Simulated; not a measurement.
# Sr2B4Ir4, r2SCAN with spin-orbit coupling: a self-consistent calculation at fixed positions

Program: an electronic-structure code (development build), plane waves with its own PAW datasets. The cell matches entry 7209434 of the Crystallography Open Database, at 1.031 times its volume per atom.

## Input

Lengths are in Å, energies in eV and positions fractional. Keys for the starting density, mixing and convergence are left out.

```yaml
crystal:
  lattice:
    - [0.0, 4.749405, 3.043882]
    - [0.0, -4.749405, 3.043882]
    - [5.415554, 0.0, -3.043882]
  atoms:
    - { symbol: Sr, position: [0.0, 0.0, 0.0] }
    - { symbol: Sr, position: [0.75, 0.25, 0.5] }
    - { symbol: B, position: [0.323, 0.677, 0.0] }
    - { symbol: B, position: [0.677, 0.323, 0.0] }
    - { symbol: B, position: [0.427, 0.573, 0.5] }
    - { symbol: B, position: [0.073, 0.927, 0.5] }
    - { symbol: Ir, position: [0.3698, 0.3698, 0.7396] }
    - { symbol: Ir, position: [0.6302, 0.6302, 0.2604] }
    - { symbol: Ir, position: [0.3802, 0.8802, 0.7604] }
    - { symbol: Ir, position: [0.1198, 0.6198, 0.2396] }
kpoints:
  mp_grid: { grid: [4, 4, 4], shift: [0.0, 0.0, 0.5] }
magnetization:
  noncollinear: true
  spin_orbit: true
scf:
  occupations: { method: fermi_dirac, width: 0.0633 }
hamiltonian:
  pseudopotentials: { kind: paw_fr }
  xc: r2scan
basis:
  ecutwfc: 500
```

## Result

- Free energy: -55430.4653 eV per cell, -5543.0465 eV per atom (its zero depends on the PAW datasets)
- Energy extrapolated to zero smearing: -55430.4587 eV per cell
- Valence electrons: 100
- k-points at the start of the run: 15
- Spin: spinor wavefunctions, with every site's spin moment under 0.01 μB

Electrons near each atom are the smooth valence density's integral over a sphere (radii in Å: Sr 1.40, B 1.15, Ir 1.40). The spheres may overlap, only waves up to 11 Å⁻¹ are summed, and the values aren't ionic charges.

| Atom | Electrons |
|---|---|
| Sr 1 | 8.11 |
| Sr 2 | 8.11 |
| B 3 | 3.05 |
| B 4 | 3.05 |
| B 5 | 3.05 |
| B 6 | 3.05 |
| Ir 7 | 16.34 |
| Ir 8 | 16.34 |
| Ir 9 | 16.34 |
| Ir 10 | 16.34 |

Long-wave Fourier components of the smooth valence density, as its integral over the cell times exp(-iG·r), in electrons:

| h k l | d, Å | Re | Im |
|---|---|---|---|
| 0 1 0 | 4.633 | -13.4 | 13.4 |
| 0 1 -1 | 4.633 | -13.4 | -13.4 |
| 1 0 0 | 4.633 | -13.4 | -13.4 |
| 1 0 -1 | 4.633 | -13.4 | 13.4 |
| 1 -1 1 | 3.571 | 3.70 | 0.00 |
| 1 -1 -1 | 3.571 | 3.70 | 0.00 |
| 0 1 1 | 2.952 | 18.6 | 18.6 |
| 0 1 -2 | 2.952 | 18.6 | -18.6 |
| 1 0 1 | 2.952 | 18.6 | -18.6 |
| 1 0 -2 | 2.952 | 18.6 | 18.6 |
| 1 -2 0 | 2.719 | -5.99 | 5.99 |
| 1 -2 1 | 2.719 | -5.99 | -5.99 |
| 2 -1 0 | 2.719 | -5.99 | 5.99 |
| 2 -1 -1 | 2.719 | -5.99 | -5.99 |

This state isn't known to be the ground state.
